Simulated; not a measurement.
# Zn2GaCuS4, LDA: a self-consistent calculation at fixed positions

Program: an electronic-structure code (development build), plane waves with its own PAW datasets. The cell is disordered. It was generated, and needn't be a real material.

## Input

Lengths are in Å, energies in eV and positions fractional. Keys for the starting density, mixing and convergence are left out.

```yaml
crystal:
  lattice:
    - [4.533623, 0.037322, -0.847471]
    - [-0.276098, 6.968385, 0.063886]
    - [-0.816383, -0.099755, 5.408082]
  atoms:
    - { symbol: Zn, position: [0.249335, 0.199185, 0.466029] }
    - { symbol: Zn, position: [0.587321, 0.543227, 0.416571] }
    - { symbol: Ga, position: [0.09946, 0.79903, 0.379422] }
    - { symbol: Cu, position: [0.908486, 0.44823, 0.063244] }
    - { symbol: S, position: [0.419522, 0.182753, 0.028224] }
    - { symbol: S, position: [0.844409, 0.146402, 0.72216] }
    - { symbol: S, position: [0.917822, 0.789396, 0.81126] }
    - { symbol: S, position: [0.296951, 0.527201, 0.774644] }
kpoints:
  mp_grid: { grid: [4, 3, 4], shift: [0.0, 0.5, 0.5] }
magnetization:
  spin_polarized: false
scf:
  occupations: { method: fermi_dirac }
  lower_state_search: "off"
hamiltonian:
  pseudopotentials: { kind: paw }
  xc: lda
basis:
  ecutwfc: 420
```

## Result

- Free energy: -20229.3415 eV per cell, -2528.6677 eV per atom (its zero depends on the PAW datasets)
- Energy extrapolated to zero smearing: -20229.2584 eV per cell
- Valence electrons: 80
- k-points at the start of the run: 24
- Spin: not polarised

Electrons near each atom are the smooth valence density's integral over a sphere (radii in Å: Zn 1.40, Ga 1.40, Cu 1.40, S 1.32). The spheres may overlap, only waves up to 11 Å⁻¹ are summed, and the values aren't ionic charges.

| Atom | Electrons |
|---|---|
| Zn 1 | 10.95 |
| Zn 2 | 10.93 |
| Ga 3 | 11.67 |
| Cu 4 | 18.11 |
| S 5 | 4.95 |
| S 6 | 5.02 |
| S 7 | 5.02 |
| S 8 | 5.02 |

Long-wave Fourier components of the smooth valence density, as its integral over the cell times exp(-iG·r), in electrons:

| h k l | d, Å | Re | Im |
|---|---|---|---|
| 0 1 0 | 6.970 | -19.1 | -4.80 |
| 0 0 1 | 5.166 | -5.37 | -9.47 |
| 1 0 0 | 4.354 | 15.1 | -2.44 |
| 0 1 -1 | 4.180 | -12.9 | -13.7 |
| 0 1 1 | 4.121 | -8.08 | 0.33 |
| 1 0 -1 | 4.049 | 12.7 | 17.7 |
| 1 -1 0 | 3.753 | 1.35 | -18.1 |
| 1 1 0 | 3.635 | -2.95 | -7.66 |
| 1 -1 -1 | 3.534 | -11.9 | 0.89 |
| 0 2 0 | 3.485 | 2.08 | -0.10 |
| 1 1 -1 | 3.469 | -4.52 | -4.70 |
| 0 2 -1 | 2.909 | 8.82 | 13.5 |
| 1 0 1 | 2.893 | 9.05 | 10.7 |
| 0 2 1 | 2.869 | 19.4 | 10.0 |

This state isn't known to be the ground state.
